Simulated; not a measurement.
# Cu2Cr4Se8, a composed functional: a self-consistent calculation at fixed positions

Program: an electronic-structure code (development build), plane waves with its own PAW datasets. The cell is strained, with displaced atoms. It was generated, and needn't be a real material.

## Input

Lengths are in Å, energies in eV and positions fractional. Keys for the starting density, mixing and convergence are left out.

```yaml
crystal:
  lattice:
    - [0.182379, 5.32489, 5.543399]
    - [5.143208, 0.237239, 5.488539]
    - [5.19477, 5.321591, 0.185677]
  atoms:
    - { symbol: Cu, position: [0.165785, 0.120632, 0.096389] }
    - { symbol: Cu, position: [0.86493, 0.885403, 0.882809] }
    - { symbol: Cr, position: [0.527116, 0.453358, 0.502984] }
    - { symbol: Cr, position: [0.008145, 0.552631, 0.510377] }
    - { symbol: Cr, position: [0.460712, 0.530949, 0.004291] }
    - { symbol: Cr, position: [0.476896, 0.971812, 0.550214] }
    - { symbol: Se, position: [0.257656, 0.295992, 0.281984] }
    - { symbol: Se, position: [0.229739, 0.774308, 0.766601] }
    - { symbol: Se, position: [0.277951, 0.199247, 0.716141] }
    - { symbol: Se, position: [0.756965, 0.263093, 0.758417] }
    - { symbol: Se, position: [0.686759, 0.267316, 0.30773] }
    - { symbol: Se, position: [0.70759, 0.779382, 0.71647] }
    - { symbol: Se, position: [0.293309, 0.684061, 0.27232] }
    - { symbol: Se, position: [0.735177, 0.766707, 0.240006] }
kpoints:
  mp_grid: { grid: [3, 3, 3], shift: [0.0, 0.0, 0.5] }
magnetization:
  spin_polarized: false
scf:
  occupations: { method: fermi_dirac }
  lower_state_search: "off"
hamiltonian:
  pseudopotentials: { kind: paw }
  xc: { exchange: { b88: 0.54, rpbe: 0.46 }, correlation: lyp }
basis:
  ecutwfc: 420
```

## Result

- Free energy: -70619.4539 eV per cell, -5044.2467 eV per atom (its zero depends on the PAW datasets)
- Energy extrapolated to zero smearing: -70619.1279 eV per cell
- Valence electrons: 222
- k-points at the start of the run: 14
- Spin: not polarised

Electrons near each atom are the smooth valence density's integral over a sphere (radii in Å: Cu 1.40, Cr 1.40, Se 1.40). The spheres may overlap, only waves up to 11 Å⁻¹ are summed, and the values aren't ionic charges.

| Atom | Electrons |
|---|---|
| Cu 1 | 18.27 |
| Cu 2 | 19.04 |
| Cr 3 | 13.80 |
| Cr 4 | 13.48 |
| Cr 5 | 13.55 |
| Cr 6 | 14.34 |
| Se 7 | 15.13 |
| Se 8 | 15.25 |
| Se 9 | 15.56 |
| Se 10 | 15.11 |
| Se 11 | 15.49 |
| Se 12 | 15.47 |
| Se 13 | 15.39 |
| Se 14 | 15.13 |

Long-wave Fourier components of the smooth valence density, as its integral over the cell times exp(-iG·r), in electrons:

| h k l | d, Å | Re | Im |
|---|---|---|---|
| 1 1 1 | 6.271 | 18.3 | -5.78 |
| 0 0 1 | 5.992 | -9.53 | 6.97 |
| 1 0 0 | 5.979 | -18.9 | -6.13 |
| 0 1 0 | 5.903 | 0.62 | 4.28 |
| 1 1 0 | 5.418 | -2.40 | 8.73 |
| 1 0 1 | 5.197 | 1.43 | 1.91 |
| 0 1 1 | 5.073 | 5.56 | 27.3 |
| 2 1 1 | 3.836 | -35.5 | -0.15 |
| 1 2 1 | 3.747 | -31.3 | 10.2 |
| 1 1 2 | 3.714 | -34.3 | 27.1 |
| 0 1 -1 | 3.670 | 32.3 | -14.1 |
| 1 0 -1 | 3.660 | 33.4 | -10.7 |
| 1 -1 0 | 3.552 | 30.0 | -2.37 |
| 2 2 1 | 3.312 | -43.5 | 7.49 |

This state isn't known to be the ground state.
